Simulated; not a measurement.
# KYS2, a composed functional: a self-consistent calculation at fixed positions

Program: an electronic-structure code (development build), plane waves with its own PAW datasets. The cell is a crystal's, with a point defect. It was generated, and needn't be a real material.

## Input

Lengths are in Å, energies in eV and positions fractional. Keys for the starting density, mixing and convergence are left out.

```yaml
crystal:
  lattice:
    - [4.050939, -0.049613, 0.036282]
    - [-2.068435, 3.557652, 0.060296]
    - [0.094454, -2.190942, 7.244477]
  atoms:
    - { symbol: K, position: [0.499335, 0.001887, 0.498483] }
    - { symbol: "Y", position: [0.00653, 0.009468, 0.003486] }
    - { symbol: S, position: [0.238623, 0.466432, 0.705296] }
    - { symbol: S, position: [0.753792, 0.530419, 0.291482] }
kpoints:
  mp_grid: { grid: [5, 5, 3], shift: [0.5, 0.5, 0.5] }
magnetization:
  spin_polarized: false
scf:
  occupations: { method: fermi_dirac }
  lower_state_search: "off"
hamiltonian:
  pseudopotentials: { kind: paw }
  xc: { exchange: { rpw86: 0.14, rpbe: 0.86 }, correlation: pbe }
basis:
  ecutwfc: 420
```

## Result

- Free energy: -7222.2338 eV per cell, -1805.5585 eV per atom (its zero depends on the PAW datasets)
- Energy extrapolated to zero smearing: -7222.2334 eV per cell
- Valence electrons: 32
- k-points at the start of the run: 38
- Spin: not polarised

Electrons near each atom are the smooth valence density's integral over a sphere (radii in Å: K 1.40, Y 1.40, S 1.32). The spheres may overlap, only waves up to 11 Å⁻¹ are summed, and the values aren't ionic charges.

| Atom | Electrons |
|---|---|
| K 1 | 8.06 |
| Y 2 | 8.54 |
| S 3 | 5.24 |
| S 4 | 5.26 |

Long-wave Fourier components of the smooth valence density, as the integral over the cell of the density times exp(-iG·r), in electrons:

| h k l | d, Å | Re | Im |
|---|---|---|---|
| 0 0 1 | 7.290 | -1.60 | -0.29 |
| 0 0 2 | 3.645 | 5.86 | -0.29 |
| 1 -1 0 | 3.509 | 1.28 | 0.03 |
| 0 1 -1 | 3.460 | 0.65 | -0.11 |
| 1 0 0 | 3.453 | 0.54 | -0.26 |
| 0 1 0 | 3.404 | 5.12 | -0.48 |
| 1 -1 1 | 3.371 | 5.06 | -0.03 |
| 1 0 -1 | 3.276 | 5.16 | -0.22 |
| 1 -1 -1 | 2.987 | 15.1 | 0.26 |
| 1 0 1 | 2.985 | 15.3 | -0.08 |
| 0 1 -2 | 2.906 | 14.7 | -0.28 |
| 0 1 1 | 2.809 | 2.04 | -0.34 |
| 1 -1 2 | 2.749 | 1.59 | -0.23 |
| 1 0 -2 | 2.672 | 1.88 | 0.08 |

This state isn't known to be the ground state.
